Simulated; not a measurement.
# Hg2Lu2Cs2Se6, a composed functional: a self-consistent calculation at fixed positions

Program: an electronic-structure code (development build), plane waves with its own PAW datasets. The cell is a known structure type with other elements put in, then strained and with its atoms displaced. It was generated, and needn't be a real material.

## Input

Lengths are in Å, energies in eV and positions fractional. Keys for the starting density, mixing and convergence are left out.

```yaml
crystal:
  lattice:
    - [4.297051, -0.008767, 0.060876]
    - [2.164533, -7.804804, 0.049467]
    - [-0.157792, 0.027013, -11.141156]
  atoms:
    - { symbol: Hg, position: [0.458046, 0.095177, 0.760451] }
    - { symbol: Hg, position: [0.483804, 0.937985, 0.23871] }
    - { symbol: Lu, position: [0.03315, 0.026885, 0.028798] }
    - { symbol: Lu, position: [0.071382, 0.977512, 0.473734] }
    - { symbol: Cs, position: [0.80729, 0.483128, 0.756868] }
    - { symbol: Cs, position: [0.270387, 0.459949, 0.236721] }
    - { symbol: Se, position: [0.353188, 0.235064, 0.933123] }
    - { symbol: Se, position: [0.656637, 0.714545, 0.465502] }
    - { symbol: Se, position: [0.663612, 0.720278, 0.036525] }
    - { symbol: Se, position: [0.376108, 0.2252, 0.584124] }
    - { symbol: Se, position: [0.06839, 0.87733, 0.762179] }
    - { symbol: Se, position: [0.894603, 0.109115, 0.269608] }
kpoints:
  mp_grid: { grid: [4, 3, 2], shift: [0.0, 0.5, 0.0] }
magnetization:
  spin_polarized: false
scf:
  occupations: { method: cold, width: 0.0433 }
  lower_state_search: "off"
hamiltonian:
  pseudopotentials: { kind: paw }
  xc: { exchange: pbe, correlation: vwn5 }
basis:
  ecutwfc: 420
```

## Result

- Free energy: -101975.1233 eV per cell, -8497.9269 eV per atom (its zero depends on the PAW datasets)
- Energy extrapolated to zero smearing: -101975.1232 eV per cell
- Valence electrons: 204
- k-points at the start of the run: 14
- Spin: not polarised

Electrons near each atom are the smooth valence density's integral over a sphere (radii in Å: Hg 1.40, Lu 1.40, Cs 1.40, Se 1.40). The spheres may overlap, only waves up to 11 Å⁻¹ are summed, and the values aren't ionic charges.

| Atom | Electrons |
|---|---|
| Hg 1 | 19.11 |
| Hg 2 | 18.72 |
| Lu 3 | 22.75 |
| Lu 4 | 22.78 |
| Cs 5 | 6.74 |
| Cs 6 | 6.71 |
| Se 7 | 15.47 |
| Se 8 | 14.97 |
| Se 9 | 14.91 |
| Se 10 | 15.37 |
| Se 11 | 15.03 |
| Se 12 | 15.36 |

Long-wave Fourier components of the smooth valence density, as its integral over the cell times exp(-iG·r), in electrons:

| h k l | d, Å | Re | Im |
|---|---|---|---|
| 0 0 1 | 11.138 | 3.55 | -0.73 |
| 0 1 0 | 7.800 | 83.5 | -5.86 |
| 0 1 -1 | 6.404 | -15.5 | 1.26 |
| 0 1 1 | 6.375 | 16.2 | -13.1 |
| 0 0 2 | 5.569 | 9.04 | 2.14 |
| 0 1 -2 | 4.543 | -0.83 | 8.99 |
| 0 1 2 | 4.522 | -2.76 | 13.9 |
| 1 1 0 | 4.146 | -7.33 | -14.9 |
| 1 0 0 | 4.137 | -0.59 | -13.7 |
| 1 1 -1 | 3.922 | 15.4 | 13.4 |
| 1 0 -1 | 3.912 | -17.4 | 7.79 |
| 0 2 0 | 3.900 | 16.6 | -17.2 |
| 1 1 1 | 3.850 | -24.9 | -14.3 |
| 1 0 1 | 3.846 | 18.2 | -5.57 |

This state isn't known to be the ground state.
